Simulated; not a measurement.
# Hg8I4O4, a composed functional: a self-consistent calculation at fixed positions

Program: an electronic-structure code (development build), plane waves with its own PAW datasets. The cell is a known structure type with other elements put in, at an estimated volume, with no exact symmetry. It was generated, and needn't be a real material.

## Input

Lengths are in Å, energies in eV and positions fractional. Keys for the starting density, mixing and convergence are left out.

```yaml
crystal:
  lattice:
    - [0.10345085, 6.94681977, -0.10383969]
    - [8.67365998, -3.34298068, -0.17556404]
    - [1.50655889, 0.11762024, -6.60160888]
  atoms:
    - { symbol: Hg, position: [0.75387, 0.852833, 0.793294] }
    - { symbol: Hg, position: [0.92798, 0.137262, 0.728197] }
    - { symbol: Hg, position: [0.243951, 0.148148, 0.226064] }
    - { symbol: Hg, position: [0.101751, 0.870849, 0.249338] }
    - { symbol: Hg, position: [0.339888, 0.49295, 0.773659] }
    - { symbol: Hg, position: [0.868646, 0.506649, 0.698461] }
    - { symbol: Hg, position: [0.66534, 0.498864, 0.212746] }
    - { symbol: Hg, position: [0.148495, 0.477704, 0.301345] }
    - { symbol: I, position: [0.461218, 0.240291, 0.67956] }
    - { symbol: I, position: [0.228424, 0.753166, 0.810347] }
    - { symbol: I, position: [0.517577, 0.740006, 0.327599] }
    - { symbol: I, position: [0.788404, 0.243606, 0.178167] }
    - { symbol: O, position: [0.644338, 0.593463, 0.860301] }
    - { symbol: O, position: [0.045668, 0.407255, 0.627945] }
    - { symbol: O, position: [0.334446, 0.399659, 0.151034] }
    - { symbol: O, position: [0.943034, 0.591971, 0.347406] }
kpoints:
  mp_grid: { grid: [3, 2, 3], shift: [0.0, 0.0, 0.5] }
magnetization:
  spin_polarized: false
scf:
  occupations: { method: fermi_dirac, width: 0.0307 }
  lower_state_search: "off"
hamiltonian:
  pseudopotentials: { kind: paw }
  xc: { exchange: rpw86, correlation: vwn5 }
basis:
  ecutwfc: 420
```

## Result

- Free energy: -144743.9032 eV per cell, -9046.4939 eV per atom (its zero depends on the PAW datasets)
- Energy extrapolated to zero smearing: -144743.9032 eV per cell
- Valence electrons: 252
- k-points at the start of the run: 10
- Spin: not polarised

Electrons near each atom are the smooth valence density's integral over a sphere (radii in Å: Hg 1.40, I 1.40, O 0.95). The spheres may overlap, only waves up to 11 Å⁻¹ are summed, and the values aren't ionic charges.

| Atom | Electrons |
|---|---|
| Hg 1 | 18.61 |
| Hg 2 | 18.60 |
| Hg 3 | 18.68 |
| Hg 4 | 18.60 |
| Hg 5 | 18.58 |
| Hg 6 | 18.83 |
| Hg 7 | 18.59 |
| Hg 8 | 18.81 |
| I 9 | 15.13 |
| I 10 | 15.15 |
| I 11 | 15.15 |
| I 12 | 15.16 |
| O 13 | 5.60 |
| O 14 | 5.76 |
| O 15 | 5.67 |
| O 16 | 5.64 |

Long-wave Fourier components of the smooth valence density, as the integral over the cell of the density times exp(-iG·r), in electrons:

| h k l | d, Å | Re | Im |
|---|---|---|---|
| 0 1 0 | 8.454 | -45.3 | -3.67 |
| 0 0 1 | 6.558 | -1.04 | -0.46 |
| 1 0 0 | 6.473 | 16.0 | -6.02 |
| 1 -1 0 | 6.373 | 14.4 | 3.17 |
| 0 1 1 | 5.942 | 3.16 | 3.35 |
| 1 0 1 | 4.915 | -28.6 | 3.90 |
| 1 -1 -1 | 4.731 | 37.4 | -2.55 |
| 0 1 -1 | 4.654 | 11.8 | 2.01 |
| 1 -1 1 | 4.425 | -13.8 | -2.92 |
| 1 1 0 | 4.424 | 10.1 | -5.52 |
| 1 0 -1 | 4.350 | 12.7 | 3.82 |
| 1 -2 0 | 4.329 | 18.6 | -1.14 |
| 0 2 0 | 4.227 | 6.29 | 1.23 |
| 1 1 1 | 4.092 | -9.71 | -1.04 |

This state isn't known to be the ground state.
